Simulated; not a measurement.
# Hg2Lu2, a composed functional: a self-consistent calculation at fixed positions

Program: an electronic-structure code (development build), plane waves with its own PAW datasets. The cell is strained, with displaced atoms. It was generated, and needn't be a real material.

## Input

Lengths are in Å, energies in eV and positions fractional. Keys for the starting density, mixing and convergence are left out.

```yaml
crystal:
  lattice:
    - [7.037823, 0.082451, -0.096897]
    - [0.041226, 3.462896, -0.02759]
    - [-0.048449, -0.02759, 3.511433]
  atoms:
    - { symbol: Hg, position: [0.003432, 0.98721, 0.973227] }
    - { symbol: Hg, position: [0.499451, 0.998622, 0.991504] }
    - { symbol: Lu, position: [0.27744, 0.449178, 0.546658] }
    - { symbol: Lu, position: [0.756315, 0.484792, 0.49641] }
kpoints:
  mp_grid: { grid: [3, 5, 5], shift: [0.5, 0.5, 0.0] }
magnetization:
  spin_polarized: false
scf:
  occupations: { method: cold, width: 0.0387 }
  lower_state_search: "off"
hamiltonian:
  pseudopotentials: { kind: paw }
  xc:
    exchange: { pbe: { weight: 1.0, kappa: 0.578, mu: 0.2682 } }
    correlation: pbesol
basis:
  ecutwfc: 420
```

## Result

- Free energy: -57382.9042 eV per cell, -14345.7260 eV per atom (its zero depends on the PAW datasets)
- Energy extrapolated to zero smearing: -57382.9044 eV per cell
- Valence electrons: 90
- k-points at the start of the run: 38
- Spin: not polarised

Electrons near each atom are the smooth valence density's integral over a sphere (radii in Å: Hg 1.40, Lu 1.40). The spheres may overlap, only waves up to 11 Å⁻¹ are summed, and the values aren't ionic charges.

| Atom | Electrons |
|---|---|
| Hg 1 | 18.81 |
| Hg 2 | 18.92 |
| Lu 3 | 23.01 |
| Lu 4 | 22.94 |

Long-wave Fourier components of the smooth valence density, as its integral over the cell times exp(-iG·r), in electrons:

| h k l | d, Å | Re | Im |
|---|---|---|---|
| 1 0 0 | 7.034 | -3.03 | -0.14 |
| 2 0 0 | 3.517 | -8.03 | 7.32 |
| 0 0 1 | 3.510 | -8.57 | 8.13 |
| 0 1 0 | 3.462 | -8.21 | -6.38 |
| 1 0 -1 | 3.176 | -3.45 | -1.91 |
| 1 1 0 | 3.135 | -1.62 | 0.46 |
| 1 0 1 | 3.107 | 7.47 | -0.71 |
| 1 -1 0 | 3.078 | 5.83 | -3.15 |
| 2 0 -1 | 2.519 | 51.3 | -5.04 |
| 2 1 0 | 2.497 | 51.2 | 0.41 |
| 0 1 -1 | 2.484 | 48.1 | 8.41 |
| 2 0 1 | 2.451 | 47.3 | -7.87 |
| 0 1 1 | 2.446 | 49.8 | 5.29 |
| 2 -1 0 | 2.439 | 46.6 | -13.0 |

This state isn't known to be the ground state.
